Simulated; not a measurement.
# Si12La6Ni15, a composed functional: a self-consistent calculation at fixed positions

Program: an electronic-structure code (development build), plane waves with its own PAW datasets. The cell is a slab in vacuum. It was generated, and needn't be a real material.

## Input

Lengths are in Å, energies in eV and positions fractional. Keys for the starting density, mixing and convergence are left out.

```yaml
crystal:
  lattice:
    - [5.835569, 0.0, 0.0]
    - [-0.356188, 6.516461, 0.0]
    - [0.0, 0.0, 28.63692496]
  atoms:
    - { symbol: Si, position: [0.356566, 0.03437, 0.36585259] }
    - { symbol: Si, position: [0.92869, 0.359708, 0.51693346] }
    - { symbol: Si, position: [0.51766, 0.687584, 0.66703995] }
    - { symbol: Si, position: [0.048623, 0.440109, 0.40257897] }
    - { symbol: Si, position: [0.625499, 0.756272, 0.55260824] }
    - { symbol: Si, position: [0.206562, 0.088465, 0.70318042] }
    - { symbol: La, position: [0.669845, 0.74456, 0.31910696] }
    - { symbol: La, position: [0.254828, 0.078987, 0.47096956] }
    - { symbol: La, position: [0.839013, 0.395574, 0.61976334] }
    - { symbol: La, position: [0.128127, 0.397823, 0.29681958] }
    - { symbol: La, position: [0.711483, 0.72157, 0.44727952] }
    - { symbol: La, position: [0.297188, 0.04969, 0.59848935] }
    - { symbol: Ni, position: [0.000185, 0.09535, 0.37540854] }
    - { symbol: Ni, position: [0.580445, 0.415143, 0.52641298] }
    - { symbol: Ni, position: [0.156916, 0.748927, 0.67939405] }
    - { symbol: Ni, position: [0.610699, 0.225964, 0.31744717] }
    - { symbol: Ni, position: [0.190736, 0.548751, 0.46467111] }
    - { symbol: Ni, position: [0.775472, 0.879549, 0.615748] }
    - { symbol: Ni, position: [0.402929, 0.3774, 0.39010705] }
    - { symbol: Ni, position: [0.977003, 0.710487, 0.54108602] }
    - { symbol: Ni, position: [0.561179, 0.036007, 0.69232053] }
    - { symbol: Ni, position: [0.195811, 0.921707, 0.29994731] }
    - { symbol: Ni, position: [0.778642, 0.254878, 0.45162682] }
    - { symbol: Ni, position: [0.363994, 0.583846, 0.60258509] }
    - { symbol: Ni, position: [0.205783, 0.735426, 0.38283501] }
    - { symbol: Ni, position: [0.775067, 0.065957, 0.53510838] }
    - { symbol: Ni, position: [0.370733, 0.385832, 0.68344601] }
    - { symbol: Si, position: [0.759543, 0.357165, 0.37713042] }
    - { symbol: Si, position: [0.358376, 0.688156, 0.526612] }
    - { symbol: Si, position: [0.939544, 0.010949, 0.67707592] }
    - { symbol: Si, position: [0.609073, 0.107887, 0.38969708] }
    - { symbol: Si, position: [0.211549, 0.437062, 0.54169421] }
    - { symbol: Si, position: [0.781446, 0.768385, 0.69028897] }
kpoints:
  mp_grid: { grid: [3, 3, 1], shift: [0.0, 0.0, 0.0] }
magnetization:
  spin_polarized: false
scf:
  occupations: { method: fermi_dirac }
  lower_state_search: "off"
hamiltonian:
  pseudopotentials: { kind: paw }
  xc: { exchange: r2scan, correlation: pbe }
efield:
  axis: 3
  dipole_correction: true
basis:
  ecutwfc: 500
```

## Result

- Free energy: -132901.8980 eV per cell, -4027.3302 eV per atom (its zero depends on the PAW datasets)
- Energy extrapolated to zero smearing: -132901.6355 eV per cell
- Valence electrons: 384
- k-points at the start of the run: 5
- Spin: not polarised

Electrons near each atom are the smooth valence density's integral over a sphere (radii in Å: Si 1.40, La 1.40, Ni 1.38). The spheres may overlap, only waves up to 11 Å⁻¹ are summed, and the values aren't ionic charges.

| Atom | Electrons |
|---|---|
| Si 1 | 4.96 |
| Si 2 | 4.84 |
| Si 3 | 4.77 |
| Si 4 | 4.79 |
| Si 5 | 4.89 |
| Si 6 | 4.33 |
| La 7 | 8.18 |
| La 8 | 8.26 |
| La 9 | 8.23 |
| La 10 | 8.18 |
| La 11 | 8.25 |
| La 12 | 8.26 |
| Ni 13 | 18.10 |
| Ni 14 | 18.28 |
| Ni 15 | 18.09 |
| Ni 16 | 17.98 |
| Ni 17 | 18.22 |
| Ni 18 | 18.25 |
| Ni 19 | 18.33 |
| Ni 20 | 18.15 |
| Ni 21 | 18.05 |
| Ni 22 | 17.48 |
| Ni 23 | 18.20 |
| Ni 24 | 18.23 |
| Ni 25 | 17.91 |
| Ni 26 | 17.92 |
| Ni 27 | 17.76 |
| Si 28 | 5.36 |
| Si 29 | 5.20 |
| Si 30 | 5.12 |
| Si 31 | 5.42 |
| Si 32 | 5.15 |
| Si 33 | 4.96 |

Long-wave Fourier components of the smooth valence density, as its integral over the cell times exp(-iG·r), in electrons:

| h k l | d, Å | Re | Im |
|---|---|---|---|
| 0 0 1 | 28.637 | -268 | -0.01 |
| 0 0 2 | 14.319 | 40.3 | 0.16 |
| 0 0 3 | 9.546 | 83.3 | -1.80 |
| 0 0 4 | 7.159 | -41.1 | 1.46 |
| 0 1 0 | 6.516 | -0.75 | -1.78 |
| 0 1 1 | 6.354 | -14.0 | -0.83 |
| 0 1 -1 | 6.354 | 43.4 | 4.06 |
| 0 1 2 | 5.931 | 3.09 | -1.46 |
| 0 1 -2 | 5.931 | -76.5 | -3.77 |
| 1 0 0 | 5.827 | -11.3 | -17.2 |
| 0 0 5 | 5.727 | -42.1 | 8.66 |
| 1 0 1 | 5.710 | -9.24 | -19.1 |
| 1 0 -1 | 5.710 | 10.5 | 18.0 |
| 1 0 2 | 5.397 | 36.4 | 48.2 |

This state isn't known to be the ground state.
